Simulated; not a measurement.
# Sm2P2S4O2, r2SCAN: a self-consistent calculation at fixed positions

Program: an electronic-structure code (development build), plane waves with its own PAW datasets. The cell is a known structure type with other elements put in, at an estimated volume. It was generated, and needn't be a real material.

## Input

Lengths are in Å, energies in eV and positions fractional. Keys for the starting density, mixing and convergence are left out.

```yaml
crystal:
  lattice:
    - [3.91418862, 0.0, 0.0]
    - [0.0, 3.90847315, 0.0]
    - [0.0, 0.0, 12.46699667]
  atoms:
    - { symbol: Sm, position: [0.25, 0.25, 0.09857] }
    - { symbol: Sm, position: [0.75, 0.75, 0.90143] }
    - { symbol: P, position: [0.25, 0.25, 0.60786] }
    - { symbol: P, position: [0.75, 0.75, 0.39214] }
    - { symbol: S, position: [0.25, 0.25, 0.408] }
    - { symbol: S, position: [0.75, 0.75, 0.592] }
    - { symbol: S, position: [0.25, 0.25, 0.7961] }
    - { symbol: S, position: [0.75, 0.75, 0.2039] }
    - { symbol: O, position: [0.75, 0.25, 0.0] }
    - { symbol: O, position: [0.25, 0.75, 0.0] }
kpoints:
  mp_grid: { grid: [5, 5, 2], shift: [0.5, 0.5, 0.5] }
magnetization:
  spin_polarized: false
scf:
  occupations: { method: cold, width: 0.1515 }
hamiltonian:
  pseudopotentials: { kind: paw }
  xc: r2scan
basis:
  ecutwfc: 500
```

## Result

- Free energy: -22793.2502 eV per cell, -2279.3250 eV per atom (its zero depends on the PAW datasets)
- Energy extrapolated to zero smearing: -22793.2647 eV per cell
- Valence electrons: 78
- k-points at the start of the run: 25 (the crystal's symmetry wasn't imposed)
- Spin: not polarised

Electrons near each atom are the smooth valence density's integral over a sphere (radii in Å: Sm 1.40, P 1.39, S 1.32, O 0.95). The spheres may overlap, only waves up to 11 Å⁻¹ are summed, and the values aren't ionic charges.

| Atom | Electrons |
|---|---|
| Sm 1 | 13.67 |
| Sm 2 | 13.67 |
| P 3 | 4.03 |
| P 4 | 4.03 |
| S 5 | 5.10 |
| S 6 | 5.10 |
| S 7 | 5.32 |
| S 8 | 5.32 |
| O 9 | 5.73 |
| O 10 | 5.73 |

Long-wave Fourier components of the smooth valence density, as its integral over the cell times exp(-iG·r), in electrons:

| h k l | d, Å | Re | Im |
|---|---|---|---|
| 0 0 1 | 12.467 | 23.1 | 0.00 |
| 0 0 2 | 6.234 | 17.3 | 0.00 |
| 0 0 3 | 4.156 | 1.93 | 0.00 |
| 1 0 1 | 3.735 | -5.92 | 0.00 |
| 1 0 -1 | 3.735 | 5.92 | 0.00 |
| 0 1 1 | 3.729 | -5.92 | 0.00 |
| 0 1 -1 | 3.729 | 5.92 | 0.00 |
| 1 0 2 | 3.315 | -12.8 | 0.00 |
| 1 0 -2 | 3.315 | 12.8 | 0.00 |
| 0 1 2 | 3.311 | -12.7 | 0.00 |
| 0 1 -2 | 3.311 | 12.7 | 0.00 |
| 0 0 4 | 3.117 | -9.24 | 0.00 |
| 1 0 3 | 2.849 | -20.9 | 0.00 |
| 1 0 -3 | 2.849 | 20.9 | 0.00 |

This state isn't known to be the ground state.
